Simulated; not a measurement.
# Co2O2, r2SCAN: a self-consistent calculation at fixed positions

Program: an electronic-structure code (development build), plane waves with its own PAW datasets. The cell is a known structure type with other elements put in, at an estimated volume. It was generated, and needn't be a real material.

## Input

Lengths are in Å, energies in eV and positions fractional. Keys for the starting density, mixing and convergence are left out.

```yaml
crystal:
  lattice:
    - [2.20731319, 2.20731319, 0.0]
    - [-2.20731319, 2.20731319, 0.0]
    - [0.0, 0.0, 4.41462639]
  atoms:
    - { symbol: Co, position: [0.0, 0.0, 0.0], spin: 3.0 }
    - { symbol: Co, position: [0.5, 0.5, 0.5], spin: 3.0 }
    - { symbol: O, position: [0.5, 0.0, 0.25] }
    - { symbol: O, position: [0.0, 0.5, 0.75] }
kpoints:
  mp_grid: { grid: [6, 6, 4], shift: [0.0, 0.0, 0.0] }
magnetization:
  spin_polarized: true
scf:
  occupations: { method: fermi_dirac }
hamiltonian:
  pseudopotentials: { kind: paw }
  xc: r2scan
basis:
  ecutwfc: 500
```

## Result

- Free energy: -11399.4302 eV per cell, -2849.8576 eV per atom (its zero depends on the PAW datasets)
- Energy extrapolated to zero smearing: -11399.4284 eV per cell
- Valence electrons: 46
- k-points at the start of the run: 76 (the crystal's symmetry wasn't imposed)
- Spin: collinear
- Total spin moment of the cell: about 0.0 μB

Electrons near each atom are the smooth valence density's integral over a sphere (radii in Å: Co 1.39, O 0.95). The spheres may overlap, only waves up to 11 Å⁻¹ are summed, and the values aren't ionic charges. The spin moments are the program's own, from other spheres that don't overlap.

| Atom | Electrons | Spin moment, μB |
|---|---|---|
| Co 1 | 17.31 | -2.23 |
| Co 2 | 17.31 | 2.23 |
| O 3 | 5.82 | 0.00 |
| O 4 | 5.82 | 0.00 |

Long-wave Fourier components of the smooth valence density, as its integral over the cell times exp(-iG·r), in electrons:

| h k l | d, Å | Re | Im |
|---|---|---|---|
| 0 1 1 | 2.549 | 22.9 | -8.04 |
| 0 1 -1 | 2.549 | 22.9 | 8.04 |
| 1 0 1 | 2.549 | 22.9 | 8.04 |
| 1 0 -1 | 2.549 | 22.9 | -8.04 |
| 0 0 2 | 2.207 | 14.0 | 0.00 |
| 1 1 0 | 2.207 | 14.0 | 0.00 |
| 1 -1 0 | 2.207 | 14.0 | 0.00 |
| 1 1 2 | 1.561 | 18.9 | 0.00 |
| 1 1 -2 | 1.561 | 18.9 | 0.00 |
| 1 -1 2 | 1.561 | 18.9 | 0.00 |
| 1 -1 -2 | 1.561 | 18.9 | 0.00 |
| 0 2 0 | 1.561 | 18.9 | 0.00 |
| 2 0 0 | 1.561 | 18.9 | 0.00 |
| 0 1 3 | 1.331 | 12.2 | 2.62 |

This state isn't known to be the ground state.
